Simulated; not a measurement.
# ReBr6Rb2, revPBE with spin-orbit coupling: a self-consistent calculation at fixed positions

Program: an electronic-structure code (development build), plane waves with its own PAW datasets. The cell is a known structure type with other elements put in, at an estimated volume. It was generated, and needn't be a real material.

## Input

Lengths are in Å, energies in eV and positions fractional. Keys for the starting density, mixing and convergence are left out.

```yaml
crystal:
  lattice:
    - [0.0, 5.323275, 5.323275]
    - [5.323275, 0.0, 5.323275]
    - [5.323275, 5.323275, 0.0]
  atoms:
    - { symbol: Re, position: [0.0, 0.0, 0.0] }
    - { symbol: Br, position: [0.761, 0.239, 0.239] }
    - { symbol: Br, position: [0.239, 0.761, 0.239] }
    - { symbol: Br, position: [0.239, 0.761, 0.761] }
    - { symbol: Br, position: [0.761, 0.239, 0.761] }
    - { symbol: Br, position: [0.239, 0.239, 0.761] }
    - { symbol: Br, position: [0.761, 0.761, 0.239] }
    - { symbol: Rb, position: [0.25, 0.25, 0.25] }
    - { symbol: Rb, position: [0.75, 0.75, 0.75] }
kpoints:
  mp_grid: { grid: [3, 3, 3], shift: [0.0, 0.0, 0.0] }
magnetization:
  noncollinear: true
  spin_orbit: true
scf:
  occupations: { method: fermi_dirac }
hamiltonian:
  pseudopotentials: { kind: paw_fr }
  xc: revpbe
basis:
  ecutwfc: 420
```

## Result

- Free energy: -34186.3743 eV per cell, -3798.4860 eV per atom (its zero depends on the PAW datasets)
- Energy extrapolated to zero smearing: -34186.2654 eV per cell
- Valence electrons: 75
- k-points at the start of the run: 4
- Spin: spinor wavefunctions, with every site's spin moment under 0.01 μB

Electrons near each atom are the smooth valence density's integral over a sphere (radii in Å: Re 1.40, Br 1.40, Rb 1.40). The spheres may overlap, only waves up to 11 Å⁻¹ are summed, and the values aren't ionic charges.

| Atom | Electrons |
|---|---|
| Re 1 | 13.39 |
| Br 2 | 6.11 |
| Br 3 | 6.11 |
| Br 4 | 6.11 |
| Br 5 | 6.11 |
| Br 6 | 6.11 |
| Br 7 | 6.11 |
| Rb 8 | 7.44 |
| Rb 9 | 7.44 |

Long-wave Fourier components of the smooth valence density, as its integral over the cell times exp(-iG·r), in electrons:

| h k l | d, Å | Re | Im |
|---|---|---|---|
| 0 0 1 | 6.147 | 15.0 | 0.00 |
| 0 1 0 | 6.147 | 15.0 | 0.00 |
| 1 0 0 | 6.147 | 15.0 | 0.00 |
| 1 1 1 | 6.147 | 15.0 | 0.00 |
| 0 1 1 | 5.323 | 9.40 | 0.00 |
| 1 0 1 | 5.323 | 9.40 | 0.00 |
| 1 1 0 | 5.323 | 9.40 | 0.00 |
| 0 1 -1 | 3.764 | 12.5 | 0.00 |
| 1 0 -1 | 3.764 | 12.5 | 0.00 |
| 1 1 2 | 3.764 | 12.5 | 0.00 |
| 1 -1 0 | 3.764 | 12.5 | 0.00 |
| 1 2 1 | 3.764 | 12.5 | 0.00 |
| 2 1 1 | 3.764 | 12.5 | 0.00 |
| 0 1 2 | 3.210 | 8.24 | 0.00 |

A later search on this cell and these settings reached a state 51 meV per atom lower, so the state above isn't the ground state.
